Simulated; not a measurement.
# Ba2FeMoO6, a composed functional: a self-consistent calculation at fixed positions

Program: an electronic-structure code (development build), plane waves with its own PAW datasets. The cell matches entry 1533033 of the Crystallography Open Database, at 0.970 times its volume per atom.

## Input

Lengths are in Å, energies in eV and positions fractional. Keys for the starting density, mixing and convergence are left out.

```yaml
crystal:
  lattice:
    - [0.0, 3.994139, 3.994139]
    - [3.994139, 0.0, 3.994139]
    - [3.994139, 3.994139, 0.0]
  atoms:
    - { symbol: Ba, position: [0.25, 0.25, 0.25] }
    - { symbol: Ba, position: [0.75, 0.75, 0.75] }
    - { symbol: Fe, position: [0.5, 0.5, 0.5] }
    - { symbol: Mo, position: [0.0, 0.0, 0.0] }
    - { symbol: O, position: [0.7568, 0.2432, 0.2432] }
    - { symbol: O, position: [0.2432, 0.7568, 0.2432] }
    - { symbol: O, position: [0.2432, 0.7568, 0.7568] }
    - { symbol: O, position: [0.7568, 0.2432, 0.7568] }
    - { symbol: O, position: [0.2432, 0.2432, 0.7568] }
    - { symbol: O, position: [0.7568, 0.7568, 0.2432] }
kpoints:
  mp_grid: { grid: [2, 2, 2], shift: [0, 0, 0] }
magnetization:
  spin_polarized: false
scf:
  occupations: { method: fermi_dirac }
hamiltonian:
  pseudopotentials: { kind: paw }
  xc:
    exchange: pbe
    correlation: pbe
    exx: { coeff: 0.346, omega: 0.19 }
basis:
  ecutwfc: 420
```

## Result

The hybrid ran on the mesh above. Its free energy and density were then corrected to a 4×4×4 mesh, by adding the change that a PBE run showed between the two meshes.

- Free energy: -24760.1796 eV per cell, -2476.0180 eV per atom (its zero depends on the PAW datasets)
- Valence electrons: 86
- k-points at the start of the run: 3
- Spin: not polarised

Electrons near each atom are the smooth valence density's integral over a sphere (radii in Å: Ba 1.40, Fe 1.40, Mo 1.40, O 0.95). The spheres may overlap, only waves up to 11 Å⁻¹ are summed, and the values aren't ionic charges.

| Atom | Electrons |
|---|---|
| Ba 1 | 7.41 |
| Ba 2 | 7.41 |
| Fe 3 | 15.88 |
| Mo 4 | 13.46 |
| O 5 | 5.77 |
| O 6 | 5.77 |
| O 7 | 5.77 |
| O 8 | 5.77 |
| O 9 | 5.77 |
| O 10 | 5.77 |

Long-wave Fourier components of the smooth valence density, as its integral over the cell times exp(-iG·r), in electrons:

| h k l | d, Å | Re | Im |
|---|---|---|---|
| 0 1 0 | 4.612 | -1.90 | 0.00 |
| 1 0 0 | 4.612 | -1.90 | 0.00 |
| 0 0 1 | 4.612 | -1.90 | 0.00 |
| 1 1 1 | 4.612 | -1.90 | 0.00 |
| 1 1 0 | 3.994 | 22.2 | 0.00 |
| 0 1 1 | 3.994 | 22.2 | 0.00 |
| 1 0 1 | 3.994 | 22.2 | 0.00 |
| 1 -1 0 | 2.824 | 15.3 | 0.00 |
| 0 1 -1 | 2.824 | 15.3 | 0.00 |
| 1 0 -1 | 2.824 | 15.3 | 0.00 |
| 1 2 1 | 2.824 | 15.3 | 0.00 |
| 2 1 1 | 2.824 | 15.3 | 0.00 |
| 1 1 2 | 2.824 | 15.3 | 0.00 |
| 0 2 1 | 2.409 | -4.53 | 0.00 |

This state isn't known to be the ground state.
